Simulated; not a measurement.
# Sb2O2Br2, r2SCAN: a self-consistent calculation at fixed positions

Program: an electronic-structure code (development build), plane waves with its own PAW datasets. The cell is a known structure type with other elements put in, then strained and with its atoms displaced. It was generated, and needn't be a real material.

## Input

Lengths are in Å, energies in eV and positions fractional. Keys for the starting density, mixing and convergence are left out.

```yaml
crystal:
  lattice:
    - [3.931207, -0.011885, 0.005303]
    - [-0.011885, 3.90141, 0.016621]
    - [0.009736, 0.030514, 7.248101]
  atoms:
    - { symbol: Sb, position: [0.256949, 0.226292, 0.1543] }
    - { symbol: Sb, position: [0.765965, 0.734029, 0.831697] }
    - { symbol: O, position: [0.752583, 0.228465, 0.987582] }
    - { symbol: O, position: [0.276476, 0.765537, 0.009695] }
    - { symbol: Br, position: [0.24391, 0.226478, 0.655435] }
    - { symbol: Br, position: [0.732069, 0.741445, 0.359739] }
kpoints:
  mp_grid: { grid: [5, 5, 3], shift: [0.0, 0.0, 0.0] }
magnetization:
  spin_polarized: false
scf:
  occupations: { method: fermi_dirac, width: 0.0238 }
  lower_state_search: "off"
hamiltonian:
  pseudopotentials: { kind: paw }
  xc: r2scan
basis:
  ecutwfc: 500
```

## Result

- Free energy: -19721.7474 eV per cell, -3286.9579 eV per atom (its zero depends on the PAW datasets)
- Energy extrapolated to zero smearing: -19721.7474 eV per cell
- Valence electrons: 56
- k-points at the start of the run: 38
- Spin: not polarised

Electrons near each atom are the smooth valence density's integral over a sphere (radii in Å: Sb 1.40, O 0.95, Br 1.40). The spheres may overlap, only waves up to 11 Å⁻¹ are summed, and the values aren't ionic charges.

| Atom | Electrons |
|---|---|
| Sb 1 | 12.86 |
| Sb 2 | 12.79 |
| O 3 | 5.69 |
| O 4 | 5.70 |
| Br 5 | 6.15 |
| Br 6 | 6.12 |

Long-wave Fourier components of the smooth valence density, as its integral over the cell times exp(-iG·r), in electrons:

| h k l | d, Å | Re | Im |
|---|---|---|---|
| 0 0 1 | 7.248 | 18.1 | 1.03 |
| 1 0 0 | 3.931 | -0.47 | 0.01 |
| 0 1 0 | 3.901 | 2.06 | 0.13 |
| 0 0 2 | 3.624 | -1.34 | -0.37 |
| 1 0 1 | 3.459 | -11.6 | 0.72 |
| 1 0 -1 | 3.452 | 11.0 | -2.63 |
| 0 1 1 | 3.447 | -8.62 | -2.35 |
| 0 1 -1 | 3.423 | 11.2 | 0.43 |
| 1 -1 0 | 2.778 | 12.6 | -2.37 |
| 1 1 0 | 2.761 | -12.8 | -2.32 |
| 1 0 2 | 2.668 | -20.4 | -0.02 |
| 0 1 2 | 2.666 | -16.2 | -2.93 |
| 1 0 -2 | 2.661 | 18.5 | -1.52 |
| 0 1 -2 | 2.644 | 17.8 | 1.31 |

This state isn't known to be the ground state.
